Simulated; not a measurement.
# Nb2Ga4La2, PBE: a self-consistent calculation at fixed positions

Program: an electronic-structure code (development build), plane waves with its own PAW datasets. The cell is a known structure type with other elements put in, then strained and with its atoms displaced. It was generated, and needn't be a real material.

## Input

Lengths are in Å, energies in eV and positions fractional. Keys for the starting density, mixing and convergence are left out.

```yaml
crystal:
  lattice:
    - [4.463879, -0.000409, -0.022321]
    - [2.232797, -8.711354, -0.086217]
    - [0.022007, -0.035323, -4.268872]
  atoms:
    - { symbol: Nb, position: [0.419449, 0.150073, 0.521946] }
    - { symbol: Nb, position: [0.58263, 0.849666, 0.503933] }
    - { symbol: Ga, position: [0.988066, 0.010729, 0.508774] }
    - { symbol: La, position: [0.170848, 0.727406, 0.013583] }
    - { symbol: La, position: [0.883176, 0.282697, 0.998684] }
    - { symbol: Ga, position: [0.332033, 0.444096, 0.506681] }
    - { symbol: Ga, position: [0.728713, 0.566942, 0.537097] }
    - { symbol: Ga, position: [0.490156, 0.007943, 0.00665] }
kpoints:
  mp_grid: { grid: [4, 2, 4], shift: [0.0, 0.0, 0.5] }
magnetization:
  spin_polarized: false
scf:
  occupations: { method: fermi_dirac }
  lower_state_search: "off"
hamiltonian:
  pseudopotentials: { kind: paw }
  xc: pbe
basis:
  ecutwfc: 420
```

## Result

- Free energy: -36736.8159 eV per cell, -4592.1020 eV per atom (its zero depends on the PAW datasets)
- Energy extrapolated to zero smearing: -36736.6887 eV per cell
- Valence electrons: 100
- k-points at the start of the run: 16
- Spin: not polarised

Electrons near each atom are the smooth valence density's integral over a sphere (radii in Å: Nb 1.40, Ga 1.40, La 1.40). The spheres may overlap, only waves up to 11 Å⁻¹ are summed, and the values aren't ionic charges.

| Atom | Electrons |
|---|---|
| Nb 1 | 11.81 |
| Nb 2 | 11.73 |
| Ga 3 | 12.50 |
| La 4 | 8.29 |
| La 5 | 8.30 |
| Ga 6 | 12.27 |
| Ga 7 | 12.33 |
| Ga 8 | 12.67 |

Long-wave Fourier components of the smooth valence density, as its integral over the cell times exp(-iG·r), in electrons:

| h k l | d, Å | Re | Im |
|---|---|---|---|
| 0 1 0 | 8.710 | 12.5 | -0.54 |
| 0 2 0 | 4.355 | 18.6 | -2.83 |
| 1 1 0 | 4.324 | -9.86 | -1.39 |
| 1 0 0 | 4.324 | -15.2 | 0.20 |
| 0 0 1 | 4.268 | -26.8 | 4.09 |
| 0 1 1 | 3.859 | 7.16 | -1.94 |
| 0 1 -1 | 3.808 | 6.14 | 1.15 |
| 1 2 0 | 3.539 | -3.46 | -0.42 |
| 1 -1 0 | 3.539 | 1.84 | -0.48 |
| 0 2 1 | 3.074 | -14.5 | 3.33 |
| 1 1 1 | 3.059 | 2.07 | -2.77 |
| 1 0 1 | 3.046 | 2.54 | -3.82 |
| 1 0 -1 | 3.029 | 6.01 | -2.38 |
| 0 2 -1 | 3.023 | -18.3 | -0.28 |

This state isn't known to be the ground state.
